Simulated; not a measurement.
# Cu4C4O12, PBE +U: a self-consistent calculation at fixed positions

Program: an electronic-structure code (development build), plane waves with its own PAW datasets. The cell matches entry 9000104 of the Crystallography Open Database, at 1.027 times its volume per atom.

## Input

Lengths are in Å, energies in eV and positions fractional. Keys for the starting density, mixing and convergence are left out.

```yaml
crystal:
  lattice:
    - [0.0, 2.7935881, 10.41171448]
    - [4.83862235, 0.0, 0.0]
    - [0.0, -2.79357801, 5.20585724]
  atoms:
    - { symbol: Cu, position: [0.0, 0.0, 0.0], spin: 1.0 }
    - { symbol: Cu, position: [0.5, 0.5, 0.0], spin: 1.0 }
    - { symbol: Cu, position: [0.0, 0.5, 0.5], spin: -1.0 }
    - { symbol: Cu, position: [0.5, 0.0, 0.5], spin: -1.0 }
    - { symbol: C, position: [0.25, 0.0, 0.25], spin: 0.0 }
    - { symbol: C, position: [0.75, 0.5, 0.25], spin: 0.0 }
    - { symbol: C, position: [0.25, 0.5, 0.75], spin: 0.0 }
    - { symbol: C, position: [0.75, 0.0, 0.75], spin: 0.0 }
    - { symbol: O, position: [0.25, 0.2681, 0.25], spin: 0.0 }
    - { symbol: O, position: [0.75, 0.7681, 0.25], spin: 0.0 }
    - { symbol: O, position: [0.38405, 0.86595, 0.9819], spin: 0.0 }
    - { symbol: O, position: [0.88405, 0.36595, 0.9819], spin: 0.0 }
    - { symbol: O, position: [0.11595, 0.86595, 0.5181], spin: 0.0 }
    - { symbol: O, position: [0.61595, 0.36595, 0.5181], spin: 0.0 }
    - { symbol: O, position: [0.25, 0.2319, 0.75], spin: 0.0 }
    - { symbol: O, position: [0.75, 0.7319, 0.75], spin: 0.0 }
    - { symbol: O, position: [0.11595, 0.63405, 0.0181], spin: 0.0 }
    - { symbol: O, position: [0.61595, 0.13405, 0.0181], spin: 0.0 }
    - { symbol: O, position: [0.38405, 0.63405, 0.4819], spin: 0.0 }
    - { symbol: O, position: [0.88405, 0.13405, 0.4819], spin: 0.0 }
kpoints:
  mp_grid: { grid: [3, 4, 5], shift: [0.0, 0.5, 0.0] }
magnetization:
  spin_polarized: true
scf:
  occupations: { method: methfessel_paxton, width: 0.0128 }
hamiltonian:
  pseudopotentials: { kind: paw }
  xc: pbe
  hubbard:
    projectors: all-electron-ortho-atomic
    sites: [{ species: Cu, l: d, u_eff: 5.24 }]
basis:
  ecutwfc: 420
```

## Result

- Free energy: -34299.2619 eV per cell, -1714.9631 eV per atom (its zero depends on the PAW datasets)
- Energy extrapolated to zero smearing: -34299.2619 eV per cell
- Valence electrons: 164
- k-points at the start of the run: 30 (the crystal's symmetry wasn't imposed)
- Spin: collinear
- Total spin moment of the cell: about 0.0 μB

Electrons near each atom are the smooth valence density's integral over a sphere (radii in Å: Cu 1.40, C 1.06, O 0.95). The spheres may overlap, only waves up to 11 Å⁻¹ are summed, and the values aren't ionic charges. The spin moments are the program's own, from other spheres that don't overlap.

| Atom | Electrons | Spin moment, μB |
|---|---|---|
| Cu 1 | 18.14 | 0.63 |
| Cu 2 | 18.14 | 0.63 |
| Cu 3 | 18.14 | -0.63 |
| Cu 4 | 18.14 | -0.63 |
| C 5 | 5.79 | 0.00 |
| C 6 | 5.79 | 0.00 |
| C 7 | 5.79 | 0.00 |
| C 8 | 5.79 | 0.00 |
| O 9 | 5.89 | -0.02 |
| O 10 | 5.89 | 0.02 |
| O 11 | 5.89 | -0.06 |
| O 12 | 5.89 | 0.06 |
| O 13 | 5.89 | -0.06 |
| O 14 | 5.89 | 0.06 |
| O 15 | 5.89 | 0.02 |
| O 16 | 5.89 | -0.02 |
| O 17 | 5.89 | 0.06 |
| O 18 | 5.89 | -0.06 |
| O 19 | 5.89 | 0.06 |
| O 20 | 5.89 | -0.06 |

Long-wave Fourier components of the smooth valence density, as the integral over the cell of the density times exp(-iG·r), in electrons:

| h k l | d, Å | Re | Im |
|---|---|---|---|
| 1 1 0 | 4.047 | -0.03 | 0.00 |
| 1 -1 0 | 4.047 | 0.03 | 0.00 |
| 2 0 0 | 3.692 | 37.3 | 0.00 |
| 1 1 1 | 3.692 | 37.3 | 0.00 |
| 1 -1 1 | 3.692 | 37.3 | 0.00 |
| 2 1 1 | 3.544 | 0.02 | 0.00 |
| 2 -1 1 | 3.544 | 0.02 | 0.00 |
| 0 1 1 | 3.104 | -0.03 | 0.00 |
| 0 1 -1 | 3.104 | -0.03 | 0.00 |
| 2 1 0 | 2.935 | -0.04 | 0.00 |
| 2 -1 0 | 2.935 | 0.04 | 0.00 |
| 3 0 2 | 2.927 | -0.04 | 0.00 |
| 3 1 1 | 2.857 | 77.1 | 0.00 |
| 3 -1 1 | 2.857 | 77.1 | 0.00 |

This state isn't known to be the ground state.
